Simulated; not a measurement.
# Tl6Y2, r2SCAN: a self-consistent calculation at fixed positions

Program: an electronic-structure code (development build), plane waves with its own PAW datasets. The cell is strained, with displaced atoms. It was generated, and needn't be a real material.

## Input

Lengths are in Å, energies in eV and positions fractional. Keys for the starting density, mixing and convergence are left out.

```yaml
crystal:
  lattice:
    - [4.768341, 0.055498, -4.734932]
    - [0.016053, 4.544219, -0.039444]
    - [4.664948, -0.023391, 4.631539]
  atoms:
    - { symbol: Tl, position: [0.226922, 0.522098, 0.738732] }
    - { symbol: Tl, position: [0.765688, 0.460847, 0.243948] }
    - { symbol: Tl, position: [0.987323, 0.018104, 0.479447] }
    - { symbol: Tl, position: [0.515209, 0.028582, 0.013802] }
    - { symbol: Tl, position: [0.22489, 0.497471, 0.242051] }
    - { symbol: Tl, position: [0.752298, 0.483997, 0.748132] }
    - { symbol: "Y", position: [0.003296, 0.025196, 0.002577] }
    - { symbol: "Y", position: [0.512227, 0.977132, 0.493229] }
kpoints:
  mp_grid: { grid: [3, 4, 3], shift: [0.0, 0.0, 0.0] }
magnetization:
  spin_polarized: false
scf:
  occupations: { method: fermi_dirac }
  lower_state_search: "off"
hamiltonian:
  pseudopotentials: { kind: paw }
  xc: r2scan
basis:
  ecutwfc: 500
```

## Result

- Free energy: -76472.6939 eV per cell, -9559.0867 eV per atom (its zero depends on the PAW datasets)
- Energy extrapolated to zero smearing: -76472.6271 eV per cell
- Valence electrons: 100
- k-points at the start of the run: 19
- Spin: not polarised

Electrons near each atom are the smooth valence density's integral over a sphere (radii in Å: Tl 1.40, Y 1.40). The spheres may overlap, only waves up to 11 Å⁻¹ are summed, and the values aren't ionic charges.

| Atom | Electrons |
|---|---|
| Tl 1 | 11.37 |
| Tl 2 | 11.47 |
| Tl 3 | 11.43 |
| Tl 4 | 11.38 |
| Tl 5 | 11.41 |
| Tl 6 | 11.40 |
| Y 7 | 8.89 |
| Y 8 | 8.81 |

Long-wave Fourier components of the smooth valence density, as the integral over the cell of the density times exp(-iG·r), in electrons:

| h k l | d, Å | Re | Im |
|---|---|---|---|
| 1 0 0 | 6.719 | 4.71 | 2.69 |
| 0 0 1 | 6.573 | 0.14 | -2.95 |
| 1 0 1 | 4.716 | -3.86 | -1.31 |
| 1 0 -1 | 4.682 | -4.17 | 1.01 |
| 0 1 0 | 4.544 | -4.14 | -5.03 |
| 1 1 0 | 3.794 | 0.73 | 0.37 |
| 0 1 -1 | 3.751 | 2.68 | -0.39 |
| 1 -1 0 | 3.735 | -7.39 | 3.40 |
| 0 1 1 | 3.725 | -2.82 | -5.01 |
| 2 0 0 | 3.360 | -3.35 | -4.27 |
| 1 1 -1 | 3.289 | -3.68 | 0.68 |
| 0 0 2 | 3.287 | -4.15 | -1.68 |
| 1 1 1 | 3.283 | -3.56 | 1.88 |
| 1 -1 1 | 3.261 | -2.97 | -2.35 |

This state isn't known to be the ground state.
